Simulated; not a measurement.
# As6F7, LDA: a self-consistent calculation at fixed positions

Program: an electronic-structure code (development build), plane waves with its own PAW datasets. The cell is a crystal's, with a point defect. It was generated, and needn't be a real material.

## Input

Lengths are in Å, energies in eV and positions fractional. Keys for the starting density, mixing and convergence are left out.

```yaml
crystal:
  lattice:
    - [0.082764, 3.252712, -0.017577]
    - [6.552217, -1.45895, -0.013496]
    - [1.648728, 0.088124, -8.549841]
  atoms:
    - { symbol: As, position: [0.038624, 0.126821, 0.722858] }
    - { symbol: As, position: [0.926555, 0.85256, 0.261793] }
    - { symbol: As, position: [0.852743, 0.641095, 0.66185] }
    - { symbol: As, position: [0.180914, 0.367525, 0.348564] }
    - { symbol: F, position: [0.018494, 0.00224, 0.501908] }
    - { symbol: F, position: [0.451581, 0.882674, 0.729823] }
    - { symbol: F, position: [0.537068, 0.127079, 0.276129] }
    - { symbol: F, position: [0.250036, 0.449759, 0.812695] }
    - { symbol: F, position: [0.791016, 0.570398, 0.165306] }
    - { symbol: As, position: [0.354378, 0.721362, 0.994701] }
    - { symbol: As, position: [0.662355, 0.282637, 0.009885] }
    - { symbol: F, position: [0.641714, 0.296622, 0.56978] }
    - { symbol: F, position: [0.312775, 0.692408, 0.444287] }
kpoints:
  mp_grid: { grid: [6, 3, 2], shift: [0.0, 0.0, 0.0] }
magnetization:
  spin_polarized: false
scf:
  occupations: { method: fermi_dirac, width: 0.0151 }
  lower_state_search: "off"
hamiltonian:
  pseudopotentials: { kind: paw }
  xc: lda
basis:
  ecutwfc: 420
```

## Result

- Free energy: -34185.4112 eV per cell, -2629.6470 eV per atom (its zero depends on the PAW datasets)
- Energy extrapolated to zero smearing: -34185.4104 eV per cell
- Valence electrons: 139
- k-points at the start of the run: 20
- Spin: not polarised

Electrons near each atom are the smooth valence density's integral over a sphere (radii in Å: As 1.40, F 0.96). The spheres may overlap, only waves up to 11 Å⁻¹ are summed, and the values aren't ionic charges.

| Atom | Electrons |
|---|---|
| As 1 | 13.55 |
| As 2 | 13.51 |
| As 3 | 13.46 |
| As 4 | 13.42 |
| F 5 | 6.61 |
| F 6 | 6.64 |
| F 7 | 6.61 |
| F 8 | 6.63 |
| F 9 | 6.66 |
| As 10 | 13.59 |
| As 11 | 13.53 |
| F 12 | 6.61 |
| F 13 | 6.60 |

Long-wave Fourier components of the smooth valence density, as its integral over the cell times exp(-iG·r), in electrons:

| h k l | d, Å | Re | Im |
|---|---|---|---|
| 0 0 1 | 8.544 | -6.06 | 0.99 |
| 0 1 0 | 6.465 | -5.47 | 1.89 |
| 0 1 1 | 5.710 | -5.14 | 3.10 |
| 0 1 -1 | 4.736 | -8.78 | 0.92 |
| 0 0 2 | 4.272 | -12.4 | -3.70 |
| 0 1 2 | 3.928 | -3.57 | -3.23 |
| 0 1 -2 | 3.285 | -17.1 | -0.06 |
| 0 2 1 | 3.236 | 5.85 | 4.19 |
| 0 2 0 | 3.232 | -20.2 | -1.49 |
| 1 0 0 | 3.188 | 8.43 | -0.38 |
| 1 -1 0 | 3.116 | 1.19 | -1.32 |
| 1 0 1 | 3.045 | -14.9 | 4.47 |
| 1 -1 -1 | 2.962 | -9.86 | 1.27 |
| 1 0 -1 | 2.932 | -19.1 | 3.00 |

This state isn't known to be the ground state.
